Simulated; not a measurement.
# O8Lu2V2, a composed functional: a self-consistent calculation at fixed positions

Program: an electronic-structure code (development build), plane waves with its own PAW datasets. The cell matches entry 1527817 of the Crystallography Open Database, at 1.000 times its volume per atom.

## Input

Lengths are in Å, energies in eV and positions fractional. Keys for the starting density, mixing and convergence are left out.

```yaml
crystal:
  lattice:
    - [-3.505, 3.505, 3.095]
    - [3.505, -3.505, 3.095]
    - [3.505, 3.505, -3.095]
  atoms:
    - { symbol: O, position: [0.54, 0.35, 0.19] }
    - { symbol: O, position: [0.1, 0.41, 0.31] }
    - { symbol: O, position: [0.16, 0.35, 0.81] }
    - { symbol: O, position: [0.1, 0.79, 0.69] }
    - { symbol: O, position: [0.21, 0.9, 0.31] }
    - { symbol: O, position: [0.65, 0.46, 0.81] }
    - { symbol: O, position: [0.59, 0.9, 0.69] }
    - { symbol: O, position: [0.65, 0.84, 0.19] }
    - { symbol: Lu, position: [0.0, 0.0, 0.0] }
    - { symbol: Lu, position: [0.75, 0.25, 0.5] }
    - { symbol: V, position: [0.5, 0.5, 0.0] }
    - { symbol: V, position: [0.25, 0.75, 0.5] }
kpoints:
  mp_grid: { grid: [4, 4, 4], shift: [0.5, 0.5, 0.5] }
magnetization:
  spin_polarized: false
scf:
  occupations: { method: gaussian, width: 0.0934 }
  lower_state_search: "off"
hamiltonian:
  pseudopotentials: { kind: paw }
  xc: { exchange: r2scan, correlation: pbesol }
basis:
  ecutwfc: 500
```

## Result

- Free energy: -39928.4790 eV per cell, -3327.3733 eV per atom (its zero depends on the PAW datasets)
- Energy extrapolated to zero smearing: -39928.4790 eV per cell
- Valence electrons: 124
- k-points at the start of the run: 11
- Spin: not polarised

Electrons near each atom are the smooth valence density's integral over a sphere (radii in Å: O 0.95, Lu 1.40, V 1.40). The spheres may overlap, only waves up to 11 Å⁻¹ are summed, and the values aren't ionic charges.

| Atom | Electrons |
|---|---|
| O 1 | 5.88 |
| O 2 | 5.88 |
| O 3 | 5.88 |
| O 4 | 5.88 |
| O 5 | 5.88 |
| O 6 | 5.88 |
| O 7 | 5.88 |
| O 8 | 5.88 |
| Lu 9 | 22.81 |
| Lu 10 | 22.81 |
| V 11 | 16.24 |
| V 12 | 16.24 |

Long-wave Fourier components of the smooth valence density, as its integral over the cell times exp(-iG·r), in electrons:

| h k l | d, Å | Re | Im |
|---|---|---|---|
| 0 1 0 | 4.640 | 7.19 | -7.19 |
| 0 1 -1 | 4.640 | 7.19 | 7.19 |
| 1 0 0 | 4.640 | 7.19 | 7.19 |
| 1 0 -1 | 4.640 | 7.19 | -7.19 |
| 1 -1 -1 | 3.505 | 60.3 | 0.00 |
| 1 -1 1 | 3.505 | 60.3 | 0.00 |
| 0 1 1 | 2.797 | 2.88 | 2.88 |
| 0 1 -2 | 2.797 | 2.88 | -2.88 |
| 1 0 1 | 2.797 | 2.88 | -2.88 |
| 1 0 -2 | 2.797 | 2.88 | 2.88 |
| 1 -2 0 | 2.797 | 2.88 | -2.88 |
| 1 -2 1 | 2.797 | 2.88 | 2.88 |
| 2 -1 0 | 2.797 | 2.88 | -2.88 |
| 2 -1 -1 | 2.797 | 2.88 | 2.88 |

This state isn't known to be the ground state.
